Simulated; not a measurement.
# La2In2Pd4, HSE06: a self-consistent calculation at fixed positions

Program: an electronic-structure code (development build), plane waves with its own PAW datasets. The cell matches entry 2000487 of the Crystallography Open Database, at 1.036 times its volume per atom.

## Input

Lengths are in Å, energies in eV and positions fractional. Keys for the starting density, mixing and convergence are left out.

```yaml
crystal:
  lattice:
    - [2.349894, 4.07013, 0.0]
    - [-2.349894, 4.07013, 0.0]
    - [0.0, 0.0, 9.465349]
  atoms:
    - { symbol: La, position: [0.3333, 0.3334, 0.25] }
    - { symbol: La, position: [0.6666, 0.6667, 0.75] }
    - { symbol: In, position: [0.0, 0.0, 0.0] }
    - { symbol: In, position: [0.0, 0.0, 0.5] }
    - { symbol: Pd, position: [0.3333, 0.3334, 0.5773] }
    - { symbol: Pd, position: [0.6666, 0.6667, 0.0773] }
    - { symbol: Pd, position: [0.3333, 0.3334, 0.9227] }
    - { symbol: Pd, position: [0.6667, 0.6667, 0.4227] }
kpoints:
  mp_grid: { grid: [3, 3, 1], shift: [0, 0, 0] }
magnetization:
  spin_polarized: false
scf:
  occupations: { method: cold, width: 0.0194 }
hamiltonian:
  pseudopotentials: { kind: paw }
  xc: hse06
basis:
  ecutwfc: 420
```

## Result

The hybrid ran on the mesh above. Its free energy and density were then corrected to a 5×5×2 mesh, by adding the change that a PBE run showed between the two meshes.

- Free energy: -51621.3237 eV per cell, -6452.6655 eV per atom (its zero depends on the PAW datasets)
- Valence electrons: 120
- k-points at the start of the run: 5
- Spin: not polarised

Electrons near each atom are the smooth valence density's integral over a sphere (radii in Å: La 1.40, In 1.40, Pd 1.40). The spheres may overlap, only waves up to 11 Å⁻¹ are summed, and the values aren't ionic charges.

| Atom | Electrons |
|---|---|
| La 1 | 8.12 |
| La 2 | 8.12 |
| In 3 | 11.52 |
| In 4 | 11.52 |
| Pd 5 | 17.34 |
| Pd 6 | 17.34 |
| Pd 7 | 17.34 |
| Pd 8 | 17.34 |

Long-wave Fourier components of the smooth valence density, as its integral over the cell times exp(-iG·r), in electrons:

| h k l | d, Å | Re | Im |
|---|---|---|---|
| 0 0 2 | 4.733 | 40.5 | 0.00 |
| 0 1 0 | 4.070 | -15.6 | 0.01 |
| 1 0 0 | 4.070 | -15.5 | -0.01 |
| 1 1 0 | 4.070 | -15.6 | 0.00 |
| 0 1 1 | 3.739 | 12.5 | 0.00 |
| 0 1 -1 | 3.739 | -12.5 | 0.00 |
| 1 0 1 | 3.739 | 12.5 | 0.00 |
| 1 0 -1 | 3.739 | -12.6 | 0.00 |
| 1 1 1 | 3.739 | -12.5 | 0.00 |
| 1 1 -1 | 3.739 | 12.5 | -0.01 |
| 0 1 2 | 3.086 | 6.12 | 0.00 |
| 0 1 -2 | 3.086 | 6.12 | 0.00 |
| 1 0 2 | 3.086 | 6.12 | 0.00 |
| 1 0 -2 | 3.086 | 6.13 | -0.01 |

This state isn't known to be the ground state.
